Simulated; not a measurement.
# Ni6MnO8, RPBE +U: a self-consistent calculation at fixed positions

Program: an electronic-structure code (development build), plane waves with its own PAW datasets. The cell matches entry 9013975 of the Crystallography Open Database, at 0.973 times its volume per atom.

## Input

Lengths are in Å, energies in eV and positions fractional. Keys for the starting density, mixing and convergence are left out.

```yaml
crystal:
  lattice:
    - [0.0, 4.12174311, 4.12174311]
    - [4.12174311, 0.0, 4.12174311]
    - [4.12174311, 4.12174311, 0.0]
  atoms:
    - { symbol: Ni, position: [0.5, 0.0, 0.0], spin: 2.0 }
    - { symbol: Ni, position: [0.5, 0.0, 0.5], spin: 2.0 }
    - { symbol: Ni, position: [0.0, 0.5, 0.5], spin: 2.0 }
    - { symbol: Ni, position: [0.0, 0.5, 0.0], spin: 2.0 }
    - { symbol: Ni, position: [0.5, 0.5, 0.0], spin: 2.0 }
    - { symbol: Ni, position: [0.0, 0.0, 0.5], spin: 2.0 }
    - { symbol: Mn, position: [0.0, 0.0, 0.0], spin: 4.5 }
    - { symbol: O, position: [0.25, 0.25, 0.25], spin: 0.0 }
    - { symbol: O, position: [0.75, 0.75, 0.75], spin: 0.0 }
    - { symbol: O, position: [0.769, 0.231, 0.231], spin: 0.0 }
    - { symbol: O, position: [0.231, 0.769, 0.231], spin: 0.0 }
    - { symbol: O, position: [0.231, 0.769, 0.769], spin: 0.0 }
    - { symbol: O, position: [0.769, 0.231, 0.769], spin: 0.0 }
    - { symbol: O, position: [0.231, 0.231, 0.769], spin: 0.0 }
    - { symbol: O, position: [0.769, 0.769, 0.231], spin: 0.0 }
kpoints:
  mp_grid: { grid: [4, 4, 4], shift: [0.0, 0.0, 0.0] }
magnetization:
  spin_polarized: true
scf:
  occupations: { method: fermi_dirac }
hamiltonian:
  pseudopotentials: { kind: paw }
  xc: rpbe
  hubbard:
    projectors: all-electron-ortho-atomic
    sites:
      - { species: Mn, l: d, u_eff: 1.86 }
      - { species: Ni, l: d, u_eff: 4.99 }
basis:
  ecutwfc: 420
```

## Result

- Free energy: -43511.1720 eV per cell, -2900.7448 eV per atom (its zero depends on the PAW datasets)
- Energy extrapolated to zero smearing: -43511.1720 eV per cell
- Valence electrons: 171
- k-points at the start of the run: 36 (the crystal's symmetry wasn't imposed)
- Spin: collinear
- Total spin moment of the cell: about 3.0 μB

Electrons near each atom are the smooth valence density's integral over a sphere (radii in Å: Ni 1.38, Mn 1.40, O 0.95). The spheres may overlap, only waves up to 11 Å⁻¹ are summed, and the values aren't ionic charges. The spin moments are the program's own, from other spheres that don't overlap.

| Atom | Electrons | Spin moment, μB |
|---|---|---|
| Ni 1 | 17.77 | 1.64 |
| Ni 2 | 17.77 | 1.64 |
| Ni 3 | 17.78 | -1.63 |
| Ni 4 | 17.78 | -1.63 |
| Ni 5 | 17.77 | 1.64 |
| Ni 6 | 17.78 | -1.63 |
| Mn 7 | 16.03 | 2.58 |
| O 8 | 5.77 | 0.00 |
| O 9 | 5.77 | 0.00 |
| O 10 | 5.76 | -0.01 |
| O 11 | 5.76 | -0.01 |
| O 12 | 5.76 | -0.01 |
| O 13 | 5.76 | -0.01 |
| O 14 | 5.76 | -0.01 |
| O 15 | 5.76 | -0.01 |

Long-wave Fourier components of the smooth valence density, as its integral over the cell times exp(-iG·r), in electrons:

| h k l | d, Å | Re | Im |
|---|---|---|---|
| 0 0 1 | 4.759 | 16.3 | 0.00 |
| 0 1 0 | 4.759 | 16.3 | 0.00 |
| 1 0 0 | 4.759 | 16.3 | 0.00 |
| 1 1 1 | 4.759 | 16.3 | 0.00 |
| 0 1 1 | 4.122 | -18.1 | 0.00 |
| 1 0 1 | 4.122 | -18.1 | 0.00 |
| 1 1 0 | 4.122 | -18.1 | 0.00 |
| 0 1 -1 | 2.914 | -16.0 | 0.00 |
| 1 0 -1 | 2.914 | -16.0 | 0.00 |
| 1 1 2 | 2.914 | -16.0 | 0.00 |
| 1 2 1 | 2.914 | -16.0 | 0.00 |
| 1 -1 0 | 2.914 | -16.0 | 0.00 |
| 2 1 1 | 2.914 | -16.0 | 0.00 |
| 0 1 2 | 2.486 | 8.12 | 0.00 |

This state isn't known to be the ground state.
